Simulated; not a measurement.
# In4O8Cd2, a composed functional: a self-consistent calculation at fixed positions

Program: an electronic-structure code (development build), plane waves with its own PAW datasets. The cell is strained, with displaced atoms. It was generated, and needn't be a real material.

## Input

Lengths are in Å, energies in eV and positions fractional. Keys for the starting density, mixing and convergence are left out.

```yaml
crystal:
  lattice:
    - [-0.089033, 4.501458, 4.265338]
    - [4.383494, -0.019801, 4.196106]
    - [4.482138, 4.53087, -0.118445]
  atoms:
    - { symbol: In, position: [0.630723, 0.618235, 0.626438] }
    - { symbol: In, position: [0.121877, 0.611848, 0.646909] }
    - { symbol: In, position: [0.628395, 0.630065, 0.133036] }
    - { symbol: In, position: [0.612124, 0.134806, 0.619948] }
    - { symbol: O, position: [0.874172, 0.860489, 0.864337] }
    - { symbol: O, position: [0.833565, 0.384769, 0.388265] }
    - { symbol: O, position: [0.849979, 0.865775, 0.405004] }
    - { symbol: O, position: [0.374487, 0.851233, 0.393857] }
    - { symbol: O, position: [0.39678, 0.866396, 0.860281] }
    - { symbol: O, position: [0.380596, 0.384571, 0.3956] }
    - { symbol: O, position: [0.855878, 0.40933, 0.873851] }
    - { symbol: O, position: [0.388445, 0.383387, 0.846624] }
    - { symbol: Cd, position: [0.005543, 0.994607, 0.999653] }
    - { symbol: Cd, position: [0.24576, 0.246296, 0.259654] }
kpoints:
  mp_grid: { grid: [4, 4, 4], shift: [0.0, 0.0, 0.0] }
magnetization:
  spin_polarized: false
scf:
  occupations: { method: fermi_dirac }
  lower_state_search: "off"
hamiltonian:
  pseudopotentials: { kind: paw }
  xc: { exchange: r2scan, correlation: pbe }
basis:
  ecutwfc: 500
```

## Result

- Free energy: -43532.8267 eV per cell, -3109.4876 eV per atom (its zero depends on the PAW datasets)
- Energy extrapolated to zero smearing: -43532.8267 eV per cell
- Valence electrons: 140
- k-points at the start of the run: 36
- Spin: not polarised

Electrons near each atom are the smooth valence density's integral over a sphere (radii in Å: In 1.40, O 0.95, Cd 1.40). The spheres may overlap, only waves up to 11 Å⁻¹ are summed, and the values aren't ionic charges.

| Atom | Electrons |
|---|---|
| In 1 | 11.98 |
| In 2 | 11.88 |
| In 3 | 11.80 |
| In 4 | 11.94 |
| O 5 | 5.83 |
| O 6 | 5.85 |
| O 7 | 5.80 |
| O 8 | 5.81 |
| O 9 | 5.81 |
| O 10 | 5.84 |
| O 11 | 5.83 |
| O 12 | 5.82 |
| Cd 13 | 19.13 |
| Cd 14 | 19.06 |

Long-wave Fourier components of the smooth valence density, as its integral over the cell times exp(-iG·r), in electrons:

| h k l | d, Å | Re | Im |
|---|---|---|---|
| 0 0 1 | 5.209 | -1.42 | 1.50 |
| 1 0 0 | 5.163 | -0.40 | -0.14 |
| 0 1 0 | 5.053 | -1.06 | -0.05 |
| 1 1 1 | 5.022 | -0.37 | 0.72 |
| 1 0 1 | 4.526 | 4.00 | -0.08 |
| 0 1 1 | 4.474 | 0.06 | 1.08 |
| 1 1 0 | 4.287 | -1.06 | -0.86 |
| 1 1 2 | 3.185 | 28.4 | -0.21 |
| 1 -1 0 | 3.179 | 28.6 | -3.51 |
| 1 0 -1 | 3.164 | 28.6 | -0.21 |
| 0 1 -1 | 3.130 | 28.0 | 4.36 |
| 2 1 1 | 3.095 | 27.9 | 0.49 |
| 1 2 1 | 3.031 | 27.7 | 1.30 |
| 1 0 2 | 2.733 | 21.4 | 22.3 |

This state isn't known to be the ground state.
